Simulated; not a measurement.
# O6Cl2Co2, r2SCAN: a self-consistent calculation at fixed positions

Program: an electronic-structure code (development build), plane waves with its own PAW datasets. The cell is a known structure type with other elements put in, at an estimated volume. It was generated, and needn't be a real material.

## Input

Lengths are in Å, energies in eV and positions fractional. Keys for the starting density, mixing and convergence are left out.

```yaml
crystal:
  lattice:
    - [2.54283592, -4.90248464, 0.0]
    - [0.0, 3.11070079, -4.5633177]
    - [3.4544814, 4.90248464, 0.0]
  atoms:
    - { symbol: O, position: [0.49, 0.72, 0.64] }
    - { symbol: O, position: [0.28, 0.13, 0.64] }
    - { symbol: O, position: [0.87, 0.51, 0.64] }
    - { symbol: O, position: [0.51, 0.28, 0.36] }
    - { symbol: O, position: [0.72, 0.87, 0.36] }
    - { symbol: O, position: [0.13, 0.49, 0.36] }
    - { symbol: Cl, position: [0.151, 0.849, 0.453] }
    - { symbol: Cl, position: [0.849, 0.151, 0.547] }
    - { symbol: Co, position: [0.35, 0.65, 0.05] }
    - { symbol: Co, position: [0.65, 0.35, 0.95] }
kpoints:
  mp_grid: { grid: [4, 4, 4], shift: [0.0, 0.0, 0.5] }
magnetization:
  spin_polarized: false
scf:
  occupations: { method: fermi_dirac, width: 0.0197 }
  lower_state_search: "off"
hamiltonian:
  pseudopotentials: { kind: paw }
  xc: r2scan
basis:
  ecutwfc: 500
```

## Result

- Free energy: -15810.3358 eV per cell, -1581.0336 eV per atom (its zero depends on the PAW datasets)
- Energy extrapolated to zero smearing: -15810.3238 eV per cell
- Valence electrons: 84
- k-points at the start of the run: 12
- Spin: not polarised

Electrons near each atom are the smooth valence density's integral over a sphere (radii in Å: O 0.95, Cl 1.28, Co 1.39). The spheres may overlap, only waves up to 11 Å⁻¹ are summed, and the values aren't ionic charges.

| Atom | Electrons |
|---|---|
| O 1 | 5.40 |
| O 2 | 5.40 |
| O 3 | 5.40 |
| O 4 | 5.40 |
| O 5 | 5.40 |
| O 6 | 5.40 |
| Cl 7 | 6.12 |
| Cl 8 | 6.12 |
| Co 9 | 15.78 |
| Co 10 | 15.78 |

Long-wave Fourier components of the smooth valence density, as its integral over the cell times exp(-iG·r), in electrons:

| h k l | d, Å | Re | Im |
|---|---|---|---|
| 0 0 1 | 5.080 | -2.22 | 0.00 |
| 1 0 0 | 4.563 | -16.7 | 0.00 |
| 0 1 0 | 4.563 | -16.7 | 0.00 |
| 1 -1 -1 | 4.563 | -16.7 | 0.00 |
| 0 1 1 | 4.051 | -10.7 | 0.00 |
| 1 -1 0 | 4.051 | -10.7 | 0.00 |
| 1 0 -1 | 4.051 | -10.7 | 0.00 |
| 0 1 -1 | 2.980 | -20.3 | 0.00 |
| 1 0 1 | 2.980 | -20.3 | 0.00 |
| 1 -1 -2 | 2.980 | -20.3 | 0.00 |
| 2 -1 -1 | 2.761 | 18.8 | 0.00 |
| 1 1 0 | 2.761 | 18.8 | 0.00 |
| 1 -2 -1 | 2.761 | 18.8 | 0.00 |
| 1 -1 1 | 2.570 | 3.18 | 0.00 |

This state isn't known to be the ground state.
